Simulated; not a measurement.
# C2Cl6F6Pb2, r2SCAN: a self-consistent calculation at fixed positions

Program: an electronic-structure code (development build), plane waves with its own PAW datasets. The cell is a crystal's, with a point defect. It was generated, and needn't be a real material.

## Input

Lengths are in Å, energies in eV and positions fractional. Keys for the starting density, mixing and convergence are left out.

```yaml
crystal:
  lattice:
    - [6.118116, 5.229998, 0.198051]
    - [6.093465, -5.199407, 0.087586]
    - [0.157323, -0.072451, -6.467736]
  atoms:
    - { symbol: C, position: [0.354486, 0.354259, 0.242548] }
    - { symbol: C, position: [0.645035, 0.645355, 0.755914] }
    - { symbol: Cl, position: [0.301919, 0.950067, 0.192422] }
    - { symbol: Cl, position: [0.048841, 0.703081, 0.806975] }
    - { symbol: Cl, position: [0.703775, 0.048498, 0.809507] }
    - { symbol: F, position: [0.949081, 0.300469, 0.192575] }
    - { symbol: F, position: [0.371708, 0.370783, 0.026057] }
    - { symbol: F, position: [0.632876, 0.63107, 0.972939] }
    - { symbol: Cl, position: [0.17165, 0.172515, 0.639638] }
    - { symbol: Cl, position: [0.828499, 0.827651, 0.358575] }
    - { symbol: Pb, position: [0.191172, 0.193577, 0.320627] }
    - { symbol: Pb, position: [0.80743, 0.803876, 0.684112] }
    - { symbol: F, position: [0.519924, 0.292024, 0.31594] }
    - { symbol: F, position: [0.707611, 0.480239, 0.68272] }
    - { symbol: Cl, position: [0.481775, 0.70614, 0.683281] }
    - { symbol: F, position: [0.288797, 0.515073, 0.315106] }
kpoints:
  mp_grid: { grid: [3, 3, 3], shift: [0.0, 0.0, 0.0] }
magnetization:
  spin_polarized: true
scf:
  occupations: { method: fermi_dirac }
hamiltonian:
  pseudopotentials: { kind: paw }
  xc: r2scan
basis:
  ecutwfc: 500
```

## Result

- Free energy: -35697.2692 eV per cell, -2231.0793 eV per atom (its zero depends on the PAW datasets)
- Energy extrapolated to zero smearing: -35697.2692 eV per cell
- Valence electrons: 120
- k-points at the start of the run: 14
- Spin: collinear, with every site's spin moment under 0.01 μB

Electrons near each atom are the smooth valence density's integral over a sphere (radii in Å: C 1.06, Cl 1.28, F 0.96, Pb 1.40). The spheres may overlap, only waves up to 11 Å⁻¹ are summed, and the values aren't ionic charges.

| Atom | Electrons |
|---|---|
| C 1 | 4.87 |
| C 2 | 5.42 |
| Cl 3 | 6.33 |
| Cl 4 | 6.43 |
| Cl 5 | 6.36 |
| F 6 | 6.64 |
| F 7 | 6.79 |
| F 8 | 6.82 |
| Cl 9 | 6.45 |
| Cl 10 | 6.42 |
| Pb 11 | 12.65 |
| Pb 12 | 12.97 |
| F 13 | 6.77 |
| F 14 | 6.80 |
| Cl 15 | 7.04 |
| F 16 | 6.80 |

Long-wave Fourier components of the smooth valence density, as its integral over the cell times exp(-iG·r), in electrons:

| h k l | d, Å | Re | Im |
|---|---|---|---|
| 1 0 0 | 7.951 | -6.33 | 0.86 |
| 0 1 0 | 7.911 | -8.06 | -0.89 |
| 0 0 1 | 6.468 | -5.57 | -1.10 |
| 1 1 0 | 6.107 | -17.1 | -0.21 |
| 1 -1 0 | 5.214 | 41.7 | -0.43 |
| 1 0 -1 | 5.057 | 27.0 | 0.51 |
| 0 1 1 | 5.050 | -40.0 | 0.83 |
| 1 0 1 | 4.979 | -39.4 | 0.42 |
| 0 1 -1 | 4.966 | 27.5 | -0.05 |
| 1 1 1 | 4.443 | 7.62 | -0.80 |
| 1 1 -1 | 4.439 | 3.47 | -0.22 |
| 1 -1 -1 | 4.103 | -10.0 | -0.25 |
| 1 -1 1 | 4.017 | -4.78 | 2.30 |
| 2 0 0 | 3.975 | -20.5 | 0.35 |

This state isn't known to be the ground state.
